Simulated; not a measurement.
# IrRu2Si2, PBE: a self-consistent calculation at fixed positions

Program: an electronic-structure code (development build), plane waves with its own PAW datasets. The cell is a known structure type with other elements put in, at an estimated volume. It was generated, and needn't be a real material.

## Input

Lengths are in Å, energies in eV and positions fractional. Keys for the starting density, mixing and convergence are left out.

```yaml
crystal:
  lattice:
    - [0.0, 3.85515, 0.0]
    - [3.85515, 0.0, 0.0]
    - [1.927575, 1.927575, -4.386155]
  atoms:
    - { symbol: Ir, position: [0.0, 0.0, 0.0] }
    - { symbol: Ru, position: [0.75, 0.25, 0.5] }
    - { symbol: Ru, position: [0.25, 0.75, 0.5] }
    - { symbol: Si, position: [0.354, 0.354, 0.292] }
    - { symbol: Si, position: [0.646, 0.646, 0.708] }
kpoints:
  mp_grid: { grid: [5, 5, 4], shift: [0.0, 0.0, 0.0] }
magnetization:
  spin_polarized: false
scf:
  occupations: { method: fermi_dirac, width: 0.0789 }
  lower_state_search: "off"
hamiltonian:
  pseudopotentials: { kind: paw }
  xc: pbe
basis:
  ecutwfc: 420
```

## Result

- Free energy: -24961.1167 eV per cell, -4992.2233 eV per atom (its zero depends on the PAW datasets)
- Energy extrapolated to zero smearing: -24961.0726 eV per cell
- Valence electrons: 57
- k-points at the start of the run: 33
- Spin: not polarised

Electrons near each atom are the smooth valence density's integral over a sphere (radii in Å: Ir 1.40, Ru 1.40, Si 1.40). The spheres may overlap, only waves up to 11 Å⁻¹ are summed, and the values aren't ionic charges.

| Atom | Electrons |
|---|---|
| Ir 1 | 15.73 |
| Ru 2 | 16.30 |
| Ru 3 | 16.30 |
| Si 4 | 5.19 |
| Si 5 | 5.19 |

Long-wave Fourier components of the smooth valence density, as its integral over the cell times exp(-iG·r), in electrons:

| h k l | d, Å | Re | Im |
|---|---|---|---|
| 0 0 1 | 4.386 | -13.2 | 0.00 |
| 0 1 0 | 3.529 | 9.51 | 0.00 |
| 0 1 1 | 3.529 | 9.51 | 0.00 |
| 1 0 0 | 3.529 | 9.51 | 0.00 |
| 1 0 1 | 3.529 | 9.51 | 0.00 |
| 1 1 1 | 2.726 | -7.17 | 0.00 |
| 1 -1 0 | 2.726 | -7.16 | 0.00 |
| 0 1 2 | 2.330 | 8.20 | 0.00 |
| 0 1 -1 | 2.330 | 8.20 | 0.00 |
| 1 0 2 | 2.330 | 8.20 | 0.00 |
| 1 0 -1 | 2.330 | 8.20 | 0.00 |
| 1 1 0 | 2.315 | 21.4 | 0.00 |
| 1 1 2 | 2.315 | 21.4 | 0.00 |
| 1 -1 1 | 2.315 | 21.4 | 0.00 |

This state isn't known to be the ground state.
